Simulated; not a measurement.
# Cl3BrBe2, PBE: a self-consistent calculation at fixed positions

Program: an electronic-structure code (development build), plane waves with its own PAW datasets. The cell is a crystal's, with a point defect. It was generated, and needn't be a real material.

## Input

Lengths are in Å, energies in eV and positions fractional. Keys for the starting density, mixing and convergence are left out.

```yaml
crystal:
  lattice:
    - [0.128738, 0.025756, 5.210504]
    - [5.458651, -0.103775, 0.130166]
    - [2.568673, 4.96566, -2.516006]
  atoms:
    - { symbol: Cl, position: [0.11474, 0.07891, 0.234864] }
    - { symbol: Cl, position: [0.883335, 0.908059, 0.797183] }
    - { symbol: Cl, position: [0.38927, 0.326406, 0.763495] }
    - { symbol: Br, position: [0.612194, 0.666111, 0.235955] }
    - { symbol: Be, position: [0.226691, 0.994077, 0.007092] }
    - { symbol: Be, position: [0.759467, 0.007697, 0.997874] }
kpoints:
  mp_grid: { grid: [4, 4, 4], shift: [0.0, 0.0, 0.5] }
magnetization:
  spin_polarized: false
scf:
  occupations: { method: cold, width: 0.2064 }
  lower_state_search: "off"
hamiltonian:
  pseudopotentials: { kind: paw }
  xc: pbe
total_charge: -1
basis:
  ecutwfc: 420
```

## Result

- Free energy: -6207.6589 eV per cell, -1034.6098 eV per atom (its zero depends on the PAW datasets)
- Energy extrapolated to zero smearing: -6207.6507 eV per cell
- Valence electrons: 33
- k-points at the start of the run: 32
- Spin: not polarised

Electrons near each atom are the smooth valence density's integral over a sphere (radii in Å: Cl 1.28, Br 1.40, Be 1.31). The spheres may overlap, only waves up to 11 Å⁻¹ are summed, and the values aren't ionic charges.

| Atom | Electrons |
|---|---|
| Cl 1 | 6.40 |
| Cl 2 | 6.46 |
| Cl 3 | 6.29 |
| Br 4 | 6.23 |
| Be 5 | 2.75 |
| Be 6 | 2.88 |

Long-wave Fourier components of the smooth valence density, as its integral over the cell times exp(-iG·r), in electrons:

| h k l | d, Å | Re | Im |
|---|---|---|---|
| 0 0 1 | 5.027 | 5.50 | 0.15 |
| 0 1 0 | 4.871 | 6.52 | -0.11 |
| 0 1 1 | 4.716 | 7.27 | 0.11 |
| 1 0 0 | 4.644 | 0.29 | -0.19 |
| 1 0 -1 | 4.602 | 1.46 | 1.26 |
| 1 1 0 | 3.860 | 1.34 | 0.60 |
| 1 -1 -1 | 3.676 | 1.17 | -0.24 |
| 1 1 -1 | 3.090 | 13.7 | 1.34 |
| 1 1 1 | 3.034 | -12.4 | 0.14 |
| 1 -1 0 | 3.016 | 13.0 | -0.63 |
| 1 -1 -2 | 2.921 | -11.3 | -0.61 |
| 0 1 -1 | 2.905 | -0.20 | 0.82 |
| 1 0 1 | 2.833 | 0.17 | -0.24 |
| 0 1 2 | 2.807 | -1.83 | 1.62 |

This state isn't known to be the ground state.
